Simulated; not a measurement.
# O7As2B2, PBE: a self-consistent calculation at fixed positions

Program: an electronic-structure code (development build), plane waves with its own PAW datasets. The cell is a crystal's, with a point defect. It was generated, and needn't be a real material.

## Input

Lengths are in Å, energies in eV and positions fractional. Keys for the starting density, mixing and convergence are left out.

```yaml
crystal:
  lattice:
    - [-2.288033, 6.892197, 3.425844]
    - [4.578601, -0.03679, 0.073997]
    - [2.214453, 2.250968, -3.382778]
  atoms:
    - { symbol: O, position: [0.697317, 0.294438, 0.442298] }
    - { symbol: O, position: [0.37215, 0.166194, 0.624877] }
    - { symbol: O, position: [0.853743, 0.132676, 0.132405] }
    - { symbol: O, position: [0.436585, 0.018267, 0.116749] }
    - { symbol: O, position: [0.93474, 0.96622, 0.67666] }
    - { symbol: O, position: [0.010854, 0.580104, 0.274716] }
    - { symbol: O, position: [0.513706, 0.579873, 0.81188] }
    - { symbol: As, position: [0.005987, 0.985691, 0.005816] }
    - { symbol: As, position: [0.508823, 0.024558, 0.475926] }
    - { symbol: B, position: [0.381044, 0.255467, 0.885463] }
    - { symbol: B, position: [0.881695, 0.284392, 0.370103] }
kpoints:
  mp_grid: { grid: [3, 5, 5], shift: [0.5, 0.5, 0.0] }
magnetization:
  spin_polarized: false
scf:
  occupations: { method: fermi_dirac }
hamiltonian:
  pseudopotentials: { kind: paw }
  xc: pbe
total_charge: -2
basis:
  ecutwfc: 420
```

## Result

- Free energy: -13979.1435 eV per cell, -1270.8312 eV per atom (its zero depends on the PAW datasets)
- Energy extrapolated to zero smearing: -13979.1214 eV per cell
- Valence electrons: 80
- k-points at the start of the run: 38
- Spin: not polarised

Electrons near each atom are the smooth valence density's integral over a sphere (radii in Å: O 0.95, As 1.40, B 1.15). The spheres may overlap, only waves up to 11 Å⁻¹ are summed, and the values aren't ionic charges.

| Atom | Electrons |
|---|---|
| O 1 | 6.01 |
| O 2 | 5.98 |
| O 3 | 5.88 |
| O 4 | 6.08 |
| O 5 | 5.93 |
| O 6 | 6.08 |
| O 7 | 5.85 |
| As 8 | 16.10 |
| As 9 | 16.44 |
| B 10 | 5.28 |
| B 11 | 4.80 |

Long-wave Fourier components of the smooth valence density, as its integral over the cell times exp(-iG·r), in electrons:

| h k l | d, Å | Re | Im |
|---|---|---|---|
| 1 0 0 | 7.642 | -2.51 | 6.20 |
| 0 0 1 | 4.073 | -1.86 | -3.28 |
| 1 -1 0 | 3.973 | -3.06 | -7.18 |
| 0 1 0 | 3.865 | 27.7 | -11.7 |
| 0 1 1 | 3.863 | -0.03 | 6.31 |
| 2 0 0 | 3.821 | 34.0 | 13.6 |
| 1 0 1 | 3.786 | 23.4 | -10.9 |
| 1 -1 -1 | 3.750 | 22.3 | -15.7 |
| 1 0 -1 | 3.429 | 13.0 | 2.80 |
| 2 -1 0 | 3.261 | 11.4 | 3.22 |
| 1 1 1 | 3.208 | 18.2 | 1.08 |
| 1 1 0 | 3.090 | 3.92 | 5.18 |
| 2 -1 -1 | 3.023 | -2.83 | 2.75 |
| 2 0 1 | 2.969 | 2.92 | 3.75 |

This state isn't known to be the ground state.
